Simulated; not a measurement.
# Co2O6BaLa, r2SCAN: a self-consistent calculation at fixed positions

Program: an electronic-structure code (development build), plane waves with its own PAW datasets. The cell is a known structure type with other elements put in, then strained and with its atoms displaced. It was generated, and needn't be a real material.

## Input

Lengths are in Å, energies in eV and positions fractional. Keys for the starting density, mixing and convergence are left out.

```yaml
crystal:
  lattice:
    - [3.991117, -0.011209, -0.096157]
    - [-0.011209, 3.931345, 0.066446]
    - [-0.187768, 0.12975, 7.551573]
  atoms:
    - { symbol: Co, position: [0.466568, 0.519226, 0.228336] }
    - { symbol: Co, position: [0.475654, 0.503411, 0.754322] }
    - { symbol: O, position: [0.449525, 0.026963, 0.227975] }
    - { symbol: O, position: [0.994051, 0.486329, 0.227907] }
    - { symbol: O, position: [0.47539, 0.00651, 0.781985] }
    - { symbol: O, position: [0.007766, 0.479522, 0.795271] }
    - { symbol: Ba, position: [0.993146, 0.027542, 0.997042] }
    - { symbol: La, position: [0.988062, 0.050994, 0.502102] }
    - { symbol: O, position: [0.433891, 0.44236, 0.987694] }
    - { symbol: O, position: [0.529234, 0.471373, 0.519651] }
kpoints:
  mp_grid: { grid: [5, 5, 3], shift: [0.0, 0.5, 0.0] }
magnetization:
  spin_polarized: false
scf:
  occupations: { method: fermi_dirac }
  lower_state_search: "off"
hamiltonian:
  pseudopotentials: { kind: paw }
  xc: r2scan
basis:
  ecutwfc: 500
```

## Result

- Free energy: -25906.1192 eV per cell, -2590.6119 eV per atom (its zero depends on the PAW datasets)
- Energy extrapolated to zero smearing: -25906.0011 eV per cell
- Valence electrons: 91
- k-points at the start of the run: 38
- Spin: not polarised

Electrons near each atom are the smooth valence density's integral over a sphere (radii in Å: Co 1.39, O 0.95, Ba 1.40, La 1.40). The spheres may overlap, only waves up to 11 Å⁻¹ are summed, and the values aren't ionic charges.

| Atom | Electrons |
|---|---|
| Co 1 | 17.24 |
| Co 2 | 17.83 |
| O 3 | 5.68 |
| O 4 | 5.67 |
| O 5 | 5.67 |
| O 6 | 5.68 |
| Ba 7 | 7.65 |
| La 8 | 8.02 |
| O 9 | 5.74 |
| O 10 | 5.71 |

Long-wave Fourier components of the smooth valence density, as its integral over the cell times exp(-iG·r), in electrons:

| h k l | d, Å | Re | Im |
|---|---|---|---|
| 0 0 1 | 7.542 | 6.33 | 1.32 |
| 1 0 0 | 3.987 | -25.7 | -7.93 |
| 0 1 0 | 3.930 | -26.8 | -5.66 |
| 0 0 2 | 3.771 | -25.1 | -1.44 |
| 1 0 -1 | 3.598 | -0.69 | -2.54 |
| 0 1 1 | 3.534 | -1.41 | -0.98 |
| 1 0 1 | 3.456 | -2.79 | -5.16 |
| 0 1 -1 | 3.438 | -3.63 | 0.67 |
| 1 0 -2 | 2.809 | 21.8 | 2.08 |
| 1 -1 0 | 2.805 | 21.0 | 4.80 |
| 1 1 0 | 2.793 | 20.4 | 2.37 |
| 0 1 2 | 2.768 | 21.5 | -1.40 |
| 1 -1 -1 | 2.681 | -1.51 | 0.12 |
| 0 1 -2 | 2.676 | 20.0 | -6.02 |

This state isn't known to be the ground state.
